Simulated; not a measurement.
# F6PdHf, r2SCAN: a self-consistent calculation at fixed positions

Program: an electronic-structure code (development build), plane waves with its own PAW datasets. The cell is a known structure type with other elements put in, then strained and with its atoms displaced. It was generated, and needn't be a real material.

## Input

Lengths are in Å, energies in eV and positions fractional. Keys for the starting density, mixing and convergence are left out.

```yaml
crystal:
  lattice:
    - [5.13145, 0.02101, -0.021287]
    - [-2.54753, 4.450911, 0.026792]
    - [-0.031967, -2.956897, 4.823789]
  atoms:
    - { symbol: F, position: [0.247165, 0.892106, 0.765002] }
    - { symbol: F, position: [0.875252, 0.119589, 0.765919] }
    - { symbol: F, position: [0.658698, 0.532026, 0.760577] }
    - { symbol: F, position: [0.773886, 0.125392, 0.244556] }
    - { symbol: F, position: [0.11718, 0.888784, 0.232882] }
    - { symbol: F, position: [0.347959, 0.483021, 0.241593] }
    - { symbol: Pd, position: [0.000718, 0.998293, 0.998456] }
    - { symbol: Hf, position: [0.500759, 0.014758, 0.512303] }
kpoints:
  mp_grid: { grid: [4, 5, 4], shift: [0.0, 0.0, 0.0] }
magnetization:
  spin_polarized: false
scf:
  occupations: { method: gaussian, width: 0.1262 }
  lower_state_search: "off"
hamiltonian:
  pseudopotentials: { kind: paw }
  xc: r2scan
basis:
  ecutwfc: 500
```

## Result

- Free energy: -27579.9756 eV per cell, -3447.4970 eV per atom (its zero depends on the PAW datasets)
- Energy extrapolated to zero smearing: -27579.9495 eV per cell
- Valence electrons: 86
- k-points at the start of the run: 42
- Spin: not polarised

Electrons near each atom are the smooth valence density's integral over a sphere (radii in Å: F 0.96, Pd 1.40, Hf 1.40). The spheres may overlap, only waves up to 11 Å⁻¹ are summed, and the values aren't ionic charges.

| Atom | Electrons |
|---|---|
| F 1 | 6.81 |
| F 2 | 6.81 |
| F 3 | 6.83 |
| F 4 | 6.79 |
| F 5 | 6.83 |
| F 6 | 6.79 |
| Pd 7 | 18.47 |
| Hf 8 | 23.99 |

Long-wave Fourier components of the smooth valence density, as its integral over the cell times exp(-iG·r), in electrons:

| h k l | d, Å | Re | Im |
|---|---|---|---|
| 0 0 1 | 4.834 | -3.60 | 1.72 |
| 1 0 0 | 4.262 | -3.32 | 0.34 |
| 0 1 -1 | 4.255 | -3.53 | 0.26 |
| 1 -1 0 | 4.252 | -4.32 | -1.61 |
| 0 1 0 | 3.812 | 38.9 | -1.84 |
| 1 0 -1 | 3.808 | 39.6 | 1.69 |
| 1 -1 1 | 3.764 | 39.3 | -0.71 |
| 1 -1 -1 | 2.821 | 21.8 | 2.54 |
| 1 0 1 | 2.809 | 22.4 | -2.25 |
| 0 1 -2 | 2.804 | 21.9 | 0.85 |
| 1 1 -1 | 2.582 | 12.0 | 0.77 |
| 2 -1 0 | 2.566 | 13.2 | 1.29 |
| 1 -2 1 | 2.564 | 11.6 | 0.33 |
| 0 1 1 | 2.440 | -5.94 | 3.20 |

This state isn't known to be the ground state.
